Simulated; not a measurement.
# Cs2Sm2Mn2S6, PBE: a self-consistent calculation at fixed positions

Program: an electronic-structure code (development build), plane waves with its own PAW datasets. The cell is a known structure type with other elements put in, then strained and with its atoms displaced. It was generated, and needn't be a real material.

## Input

Lengths are in Å, energies in eV and positions fractional. Keys for the starting density, mixing and convergence are left out.

```yaml
crystal:
  lattice:
    - [4.222515, -0.074969, -0.204746]
    - [2.249478, -7.828691, -0.087393]
    - [0.539187, 0.021397, -10.938743]
  atoms:
    - { symbol: Cs, position: [0.745017, 0.515056, 0.743616] }
    - { symbol: Cs, position: [0.257673, 0.478471, 0.251839] }
    - { symbol: Sm, position: [0.010508, 0.995454, 0.003011] }
    - { symbol: Sm, position: [0.997228, 0.004087, 0.498621] }
    - { symbol: Mn, position: [0.474997, 0.07847, 0.752999] }
    - { symbol: Mn, position: [0.531125, 0.931999, 0.256892] }
    - { symbol: S, position: [0.369275, 0.240544, 0.941553] }
    - { symbol: S, position: [0.630484, 0.747914, 0.450871] }
    - { symbol: S, position: [0.634977, 0.763257, 0.056906] }
    - { symbol: S, position: [0.380562, 0.238097, 0.555835] }
    - { symbol: S, position: [0.064865, 0.88689, 0.745023] }
    - { symbol: S, position: [0.96043, 0.111201, 0.24236] }
kpoints:
  mp_grid: { grid: [5, 3, 2], shift: [0.0, 0.5, 0.0] }
magnetization:
  spin_polarized: false
scf:
  occupations: { method: fermi_dirac }
  lower_state_search: "off"
hamiltonian:
  pseudopotentials: { kind: paw }
  xc: pbe
basis:
  ecutwfc: 420
```

## Result

- Free energy: -41043.6123 eV per cell, -3420.3010 eV per atom (its zero depends on the PAW datasets)
- Energy extrapolated to zero smearing: -41042.6839 eV per cell
- Valence electrons: 116
- k-points at the start of the run: 16
- Spin: not polarised

Electrons near each atom are the smooth valence density's integral over a sphere (radii in Å: Cs 1.40, Sm 1.40, Mn 1.40, S 1.32). The spheres may overlap, only waves up to 11 Å⁻¹ are summed, and the values aren't ionic charges.

| Atom | Electrons |
|---|---|
| Cs 1 | 6.69 |
| Cs 2 | 6.69 |
| Sm 3 | 13.63 |
| Sm 4 | 13.62 |
| Mn 5 | 14.12 |
| Mn 6 | 14.09 |
| S 7 | 5.24 |
| S 8 | 5.20 |
| S 9 | 5.24 |
| S 10 | 5.26 |
| S 11 | 5.24 |
| S 12 | 5.29 |

Long-wave Fourier components of the smooth valence density, as its integral over the cell times exp(-iG·r), in electrons:

| h k l | d, Å | Re | Im |
|---|---|---|---|
| 0 0 1 | 10.900 | -0.81 | -0.13 |
| 0 1 0 | 7.787 | 48.1 | -1.00 |
| 0 1 -1 | 6.356 | -10.4 | 0.71 |
| 0 1 1 | 6.317 | 11.4 | -0.71 |
| 0 0 2 | 5.450 | -7.73 | 0.01 |
| 0 1 -2 | 4.479 | 5.48 | 0.61 |
| 0 1 2 | 4.452 | 5.78 | 1.87 |
| 1 1 0 | 4.097 | -6.56 | 0.26 |
| 1 0 0 | 4.024 | -5.68 | -0.38 |
| 1 1 1 | 3.959 | -3.64 | 0.35 |
| 1 0 1 | 3.897 | 1.80 | -1.90 |
| 0 2 0 | 3.894 | 30.6 | -1.00 |
| 1 1 -1 | 3.722 | 3.71 | -0.15 |
| 0 2 -1 | 3.674 | -14.0 | 2.71 |

This state isn't known to be the ground state.
